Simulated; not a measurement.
# O5GeCaLi2, PBE: a self-consistent calculation at fixed positions

Program: an electronic-structure code (development build), plane waves with its own PAW datasets. The system is an isolated atom, molecule or cluster in a periodic box.

## Input

Lengths are in Å, energies in eV and positions fractional. Keys for the starting density, mixing and convergence are left out.

```yaml
crystal:
  lattice:
    - [16.687875, 0.0, 0.0]
    - [0.0, 16.687875, 0.0]
    - [0.0, 0.0, 16.687875]
  atoms:
    - { symbol: O, position: [0.5, 0.5, 0.5] }
    - { symbol: Ge, position: [0.441169404, 0.558830596, 0.55650718] }
    - { symbol: O, position: [0.382338809, 0.617661191, 0.5] }
    - { symbol: O, position: [0.5, 0.617661191, 0.61301436] }
    - { symbol: O, position: [0.382338809, 0.5, 0.61301436] }
    - { symbol: Ca, position: [0.588984971, 0.411015029, 0.55650718] }
    - { symbol: Li, position: [0.588984971, 0.558830596, 0.461696475] }
    - { symbol: O, position: [0.5, 0.322030058, 0.61301436] }
    - { symbol: Li, position: [0.441169404, 0.411015029, 0.461696475] }
kpoints:
  mp_grid: { grid: [1, 1, 1], shift: [0.0, 0.0, 0.0] }
magnetization:
  spin_polarized: false
scf:
  occupations: { method: fermi_dirac }
  lower_state_search: "off"
hamiltonian:
  pseudopotentials: { kind: paw }
  xc: pbe
basis:
  ecutwfc: 420
```

## Result

- Free energy: -9349.2487 eV per cell, -1038.8054 eV per atom (its zero depends on the PAW datasets)
- Energy extrapolated to zero smearing: -9349.0535 eV per cell
- Valence electrons: 60
- k-points at the start of the run: 1
- Spin: not polarised

Electrons near each atom are the smooth valence density's integral over a sphere (radii in Å: O 0.95, Ge 1.40, Ca 1.40, Li 1.40). The spheres may overlap, only waves up to 11 Å⁻¹ are summed, and the values aren't ionic charges.

| Atom | Electrons |
|---|---|
| O 1 | 5.84 |
| Ge 2 | 16.11 |
| O 3 | 5.58 |
| O 4 | 5.60 |
| O 5 | 5.57 |
| Ca 6 | 8.48 |
| Li 7 | 2.67 |
| O 8 | 5.31 |
| Li 9 | 2.64 |

Long-wave Fourier components of the smooth valence density, as its integral over the cell times exp(-iG·r), in electrons:

| h k l | d, Å | Re | Im |
|---|---|---|---|
| 0 0 1 | 16.688 | -53.0 | 19.2 |
| 0 1 0 | 16.688 | -49.3 | 2.35 |
| 1 0 0 | 16.688 | -53.1 | -8.21 |
| 0 1 1 | 11.800 | 44.9 | -17.5 |
| 0 1 -1 | 11.800 | 43.1 | 12.1 |
| 1 0 1 | 11.800 | 49.7 | -10.1 |
| 1 0 -1 | 11.800 | 43.9 | 24.3 |
| 1 1 0 | 11.800 | 49.5 | 5.80 |
| 1 -1 0 | 11.800 | 37.2 | 8.91 |
| 1 1 1 | 9.635 | -48.2 | 10.2 |
| 1 1 -1 | 9.635 | -40.8 | -18.9 |
| 1 -1 1 | 9.635 | -35.1 | 3.29 |
| 1 -1 -1 | 9.635 | -30.6 | -19.5 |
| 0 0 2 | 8.344 | 35.4 | -30.0 |

This state isn't known to be the ground state.
